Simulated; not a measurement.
# Na2K4As4In2, PBE with spin-orbit coupling: a self-consistent calculation at fixed positions

Program: an electronic-structure code (development build), plane waves with its own PAW datasets. The cell is a crystal's, with a point defect. It was generated, and needn't be a real material.

## Input

Lengths are in Å, energies in eV and positions fractional. Keys for the starting density, mixing and convergence are left out.

```yaml
crystal:
  lattice:
    - [0.04995, -0.113726, 7.071392]
    - [6.548603, 0.261171, 0.049861]
    - [3.544175, 7.839218, -3.638929]
  atoms:
    - { symbol: Na, position: [0.250244, 0.02463, 0.028307] }
    - { symbol: K, position: [0.73727, 0.00412, 0.990835] }
    - { symbol: As, position: [0.615481, 0.613156, 0.192622] }
    - { symbol: As, position: [0.42343, 0.383007, 0.808133] }
    - { symbol: As, position: [0.927709, 0.822867, 0.828561] }
    - { symbol: As, position: [0.116354, 0.158786, 0.20343] }
    - { symbol: In, position: [0.756348, 0.503242, 0.012244] }
    - { symbol: In, position: [0.277362, 0.505612, 0.007633] }
    - { symbol: K, position: [0.855493, 0.438455, 0.651056] }
    - { symbol: Na, position: [0.183579, 0.59269, 0.355053] }
    - { symbol: K, position: [0.632719, 0.084527, 0.295232] }
    - { symbol: K, position: [0.349372, 0.916841, 0.67826] }
kpoints:
  mp_grid: { grid: [3, 3, 3], shift: [0.0, 0.0, 0.0] }
magnetization:
  noncollinear: true
  spin_orbit: true
scf:
  occupations: { method: fermi_dirac, width: 0.0522 }
hamiltonian:
  pseudopotentials: { kind: paw_fr }
  xc: pbe
basis:
  ecutwfc: 420
```

## Result

- Free energy: -39752.0458 eV per cell, -3312.6705 eV per atom (its zero depends on the PAW datasets)
- Energy extrapolated to zero smearing: -39752.0452 eV per cell
- Valence electrons: 140
- k-points at the start of the run: 14
- Spin: spinor wavefunctions, with every site's spin moment under 0.01 μB

Electrons near each atom are the smooth valence density's integral over a sphere (radii in Å: Na 1.40, K 1.40, As 1.40, In 1.40). The spheres may overlap, only waves up to 11 Å⁻¹ are summed, and the values aren't ionic charges.

| Atom | Electrons |
|---|---|
| Na 1 | 8.44 |
| K 2 | 8.07 |
| As 3 | 14.13 |
| As 4 | 14.06 |
| As 5 | 14.05 |
| As 6 | 14.01 |
| In 7 | 11.54 |
| In 8 | 11.52 |
| K 9 | 7.82 |
| Na 10 | 8.14 |
| K 11 | 7.88 |
| K 12 | 7.86 |

Long-wave Fourier components of the smooth valence density, as the integral over the cell of the density times exp(-iG·r), in electrons:

| h k l | d, Å | Re | Im |
|---|---|---|---|
| 0 0 1 | 7.631 | 45.1 | -4.18 |
| 1 0 -1 | 6.497 | -1.69 | 1.61 |
| 1 0 0 | 6.332 | -3.53 | -2.84 |
| 0 1 1 | 6.184 | -11.9 | -1.93 |
| 0 1 0 | 5.842 | -14.2 | 1.25 |
| 1 1 0 | 4.838 | 1.44 | -0.58 |
| 1 -1 -1 | 4.758 | 9.52 | -1.96 |
| 1 0 -2 | 4.197 | 1.36 | -2.07 |
| 1 -1 -2 | 4.191 | -15.6 | 2.05 |
| 0 1 2 | 4.176 | -11.0 | 2.02 |
| 1 1 1 | 4.152 | -21.3 | 3.91 |
| 1 0 1 | 4.064 | -3.69 | 3.29 |
| 1 1 -1 | 4.022 | 25.6 | -1.57 |
| 1 -1 0 | 3.900 | 22.5 | -8.30 |

This state isn't known to be the ground state.
